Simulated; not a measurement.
# S8Cu4La4, a composed functional: a self-consistent calculation at fixed positions

Program: an electronic-structure code (development build), plane waves with its own PAW datasets. The cell matches entry 2107253 of the Crystallography Open Database, at 1.025 times its volume per atom.

## Input

Lengths are in Å, energies in eV and positions fractional. Keys for the starting density, mixing and convergence are left out.

```yaml
crystal:
  lattice:
    - [8.92334186, 0.0, 0.0]
    - [0.0, 7.38653849, 0.0]
    - [-4.68777464, 0.0, 5.19352815]
  atoms:
    - { symbol: S, position: [0.5877, 0.228, 0.5858] }
    - { symbol: S, position: [0.4123, 0.728, 0.9142] }
    - { symbol: S, position: [0.4123, 0.772, 0.4142] }
    - { symbol: S, position: [0.5877, 0.272, 0.0858] }
    - { symbol: S, position: [0.0858, 0.3822, 0.3062] }
    - { symbol: S, position: [0.9142, 0.8822, 0.1938] }
    - { symbol: S, position: [0.9142, 0.6178, 0.6938] }
    - { symbol: S, position: [0.0858, 0.1178, 0.8062] }
    - { symbol: Cu, position: [0.91, 0.1523, 0.9795] }
    - { symbol: Cu, position: [0.09, 0.6523, 0.5205] }
    - { symbol: Cu, position: [0.09, 0.8477, 0.0205] }
    - { symbol: Cu, position: [0.91, 0.3477, 0.4795] }
    - { symbol: La, position: [0.307, 0.0546, 0.6094] }
    - { symbol: La, position: [0.693, 0.5546, 0.8906] }
    - { symbol: La, position: [0.693, 0.9454, 0.3906] }
    - { symbol: La, position: [0.307, 0.4454, 0.1094] }
kpoints:
  mp_grid: { grid: [3, 3, 4], shift: [0.0, 0.5, 0.5] }
magnetization:
  spin_polarized: false
scf:
  occupations: { method: fermi_dirac, width: 0.0354 }
  lower_state_search: "off"
hamiltonian:
  pseudopotentials: { kind: paw }
  xc:
    exchange: { pbe: { weight: 1.0, kappa: 1.028, mu: 0.1658 } }
    correlation: lda
basis:
  ecutwfc: 420
```

## Result

- Free energy: -58887.6020 eV per cell, -3680.4751 eV per atom (its zero depends on the PAW datasets)
- Energy extrapolated to zero smearing: -58887.6020 eV per cell
- Valence electrons: 168
- k-points at the start of the run: 12
- Spin: not polarised

Electrons near each atom are the smooth valence density's integral over a sphere (radii in Å: S 1.32, Cu 1.40, La 1.40). The spheres may overlap, only waves up to 11 Å⁻¹ are summed, and the values aren't ionic charges.

| Atom | Electrons |
|---|---|
| S 1 | 5.47 |
| S 2 | 5.47 |
| S 3 | 5.47 |
| S 4 | 5.47 |
| S 5 | 5.44 |
| S 6 | 5.44 |
| S 7 | 5.44 |
| S 8 | 5.44 |
| Cu 9 | 18.52 |
| Cu 10 | 18.52 |
| Cu 11 | 18.52 |
| Cu 12 | 18.52 |
| La 13 | 8.16 |
| La 14 | 8.16 |
| La 15 | 8.16 |
| La 16 | 8.16 |

Long-wave Fourier components of the smooth valence density, as its integral over the cell times exp(-iG·r), in electrons:

| h k l | d, Å | Re | Im |
|---|---|---|---|
| 1 0 0 | 6.624 | 48.2 | 0.00 |
| 1 1 -1 | 5.048 | 26.8 | 0.00 |
| 1 -1 -1 | 5.048 | 26.8 | 0.00 |
| 1 1 0 | 4.931 | 24.1 | 0.00 |
| 1 -1 0 | 4.931 | -24.1 | 0.00 |
| 0 1 1 | 4.248 | 21.4 | 0.00 |
| 0 1 -1 | 4.248 | 21.4 | 0.00 |
| 2 1 -1 | 3.816 | 31.9 | 0.00 |
| 2 -1 -1 | 3.816 | 31.9 | 0.00 |
| 0 2 0 | 3.693 | -17.3 | 0.00 |
| 2 0 -2 | 3.458 | 24.8 | 0.00 |
| 2 0 0 | 3.312 | 23.5 | 0.00 |
| 1 0 -2 | 3.276 | 50.2 | 0.00 |
| 1 2 -1 | 3.258 | 23.0 | 0.00 |

This state isn't known to be the ground state.
